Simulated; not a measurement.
# Sr2Ir4, a composed functional: a self-consistent calculation at fixed positions

Program: an electronic-structure code (development build), plane waves with its own PAW datasets. The cell matches entry 1523825 of the Crystallography Open Database, at 1.004 times its volume per atom.

## Input

Lengths are in Å, energies in eV and positions fractional. Keys for the starting density, mixing and convergence are left out.

```yaml
crystal:
  lattice:
    - [0.0, 3.92963192, 3.92963192]
    - [3.92963192, 0.0, 3.92963192]
    - [3.92963192, 3.92963192, 0.0]
  atoms:
    - { symbol: Sr, position: [0.0, 0.0, 0.0] }
    - { symbol: Sr, position: [0.25, 0.25, 0.25] }
    - { symbol: Ir, position: [0.625, 0.625, 0.625] }
    - { symbol: Ir, position: [0.125, 0.625, 0.625] }
    - { symbol: Ir, position: [0.625, 0.625, 0.125] }
    - { symbol: Ir, position: [0.625, 0.125, 0.625] }
kpoints:
  mp_grid: { grid: [4, 4, 4], shift: [0.0, 0.0, 0.0] }
magnetization:
  spin_polarized: false
scf:
  occupations: { method: gaussian, width: 0.025 }
  lower_state_search: "off"
hamiltonian:
  pseudopotentials: { kind: paw }
  xc: { exchange: { rpbe: 0.54, slater: 0.46 }, correlation: pbesol }
basis:
  ecutwfc: 420
```

## Result

- Free energy: -54145.4047 eV per cell, -9024.2341 eV per atom (its zero depends on the PAW datasets)
- Energy extrapolated to zero smearing: -54145.4021 eV per cell
- Valence electrons: 88
- k-points at the start of the run: 8
- Spin: not polarised

Electrons near each atom are the smooth valence density's integral over a sphere (radii in Å: Sr 1.40, Ir 1.40). The spheres may overlap, only waves up to 11 Å⁻¹ are summed, and the values aren't ionic charges.

| Atom | Electrons |
|---|---|
| Sr 1 | 8.17 |
| Sr 2 | 8.17 |
| Ir 3 | 15.86 |
| Ir 4 | 15.86 |
| Ir 5 | 15.86 |
| Ir 6 | 15.86 |

Long-wave Fourier components of the smooth valence density, as its integral over the cell times exp(-iG·r), in electrons:

| h k l | d, Å | Re | Im |
|---|---|---|---|
| 1 1 1 | 4.537 | -12.0 | -12.0 |
| 0 0 1 | 4.537 | -12.0 | 12.0 |
| 0 1 0 | 4.537 | -12.0 | 12.0 |
| 1 0 0 | 4.537 | -12.0 | 12.0 |
| 1 1 2 | 2.779 | 8.18 | 0.00 |
| 1 2 1 | 2.779 | 8.18 | 0.00 |
| 1 -1 0 | 2.779 | 8.18 | 0.00 |
| 2 1 1 | 2.779 | 8.18 | 0.00 |
| 0 1 -1 | 2.779 | 8.18 | 0.00 |
| 1 0 -1 | 2.779 | 8.18 | 0.00 |
| 0 1 2 | 2.370 | 13.9 | 13.9 |
| 0 2 1 | 2.370 | 13.9 | 13.9 |
| 1 0 2 | 2.370 | 13.9 | 13.9 |
| 1 2 2 | 2.370 | 13.9 | -13.9 |

This state isn't known to be the ground state.
